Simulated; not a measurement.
# Tb2Cs2Gd2Se6, a composed functional: a self-consistent calculation at fixed positions

Program: an electronic-structure code (development build), plane waves with its own PAW datasets. The cell is a known structure type with other elements put in, at an estimated volume. It was generated, and needn't be a real material.

## Input

Lengths are in Å, energies in eV and positions fractional. Keys for the starting density, mixing and convergence are left out.

```yaml
crystal:
  lattice:
    - [4.322914, 0.0, 0.0]
    - [2.161457, -8.030595, 0.0]
    - [0.0, 0.0, -11.270498]
  atoms:
    - { symbol: Tb, position: [0.0, 0.0, 0.0] }
    - { symbol: Tb, position: [0.0, 0.0, 0.5] }
    - { symbol: Cs, position: [0.74256, 0.51488, 0.75] }
    - { symbol: Cs, position: [0.25744, 0.48512, 0.25] }
    - { symbol: Gd, position: [0.45839, 0.08322, 0.75] }
    - { symbol: Gd, position: [0.54161, 0.91678, 0.25] }
    - { symbol: Se, position: [0.3793, 0.2414, 0.95402] }
    - { symbol: Se, position: [0.6207, 0.7586, 0.45402] }
    - { symbol: Se, position: [0.6207, 0.7586, 0.04598] }
    - { symbol: Se, position: [0.3793, 0.2414, 0.54598] }
    - { symbol: Se, position: [0.05984, 0.88032, 0.75] }
    - { symbol: Se, position: [0.94016, 0.11968, 0.25] }
kpoints:
  mp_grid: { grid: [4, 3, 2], shift: [0.0, 0.5, 0.5] }
magnetization:
  spin_polarized: false
scf:
  occupations: { method: fermi_dirac, width: 0.1412 }
  lower_state_search: "off"
hamiltonian:
  pseudopotentials: { kind: paw }
  xc:
    exchange: { pbe: { weight: 1.0, kappa: 0.865, mu: 0.2274 } }
    correlation: pbe
basis:
  ecutwfc: 420
```

## Result

- Free energy: -82795.1726 eV per cell, -6899.5977 eV per atom (its zero depends on the PAW datasets)
- Energy extrapolated to zero smearing: -82792.6282 eV per cell
- Valence electrons: 188
- k-points at the start of the run: 7
- Spin: not polarised

Electrons near each atom are the smooth valence density's integral over a sphere (radii in Å: Tb 1.40, Cs 1.40, Gd 1.40, Se 1.40). The spheres may overlap, only waves up to 11 Å⁻¹ are summed, and the values aren't ionic charges.

| Atom | Electrons |
|---|---|
| Tb 1 | 16.81 |
| Tb 2 | 16.81 |
| Cs 3 | 6.71 |
| Cs 4 | 6.71 |
| Gd 5 | 16.08 |
| Gd 6 | 16.08 |
| Se 7 | 15.12 |
| Se 8 | 15.12 |
| Se 9 | 15.12 |
| Se 10 | 15.12 |
| Se 11 | 15.21 |
| Se 12 | 15.21 |

Long-wave Fourier components of the smooth valence density, as its integral over the cell times exp(-iG·r), in electrons:

| h k l | d, Å | Re | Im |
|---|---|---|---|
| 0 1 0 | 8.031 | 73.5 | 0.00 |
| 0 1 1 | 6.540 | 11.0 | 0.00 |
| 0 1 -1 | 6.540 | -11.0 | 0.00 |
| 0 0 2 | 5.635 | 8.96 | 0.00 |
| 0 1 2 | 4.613 | -0.83 | 0.00 |
| 0 1 -2 | 4.613 | -0.83 | 0.00 |
| 1 0 0 | 4.174 | -11.2 | 0.00 |
| 1 1 0 | 4.174 | -11.2 | 0.00 |
| 0 2 0 | 4.015 | 0.86 | 0.00 |
| 1 0 1 | 3.914 | 16.7 | 0.00 |
| 1 0 -1 | 3.914 | -16.7 | 0.00 |
| 1 1 1 | 3.914 | -16.7 | 0.00 |
| 1 1 -1 | 3.914 | 16.7 | 0.00 |
| 0 2 1 | 3.782 | -0.07 | 0.00 |

This state isn't known to be the ground state.
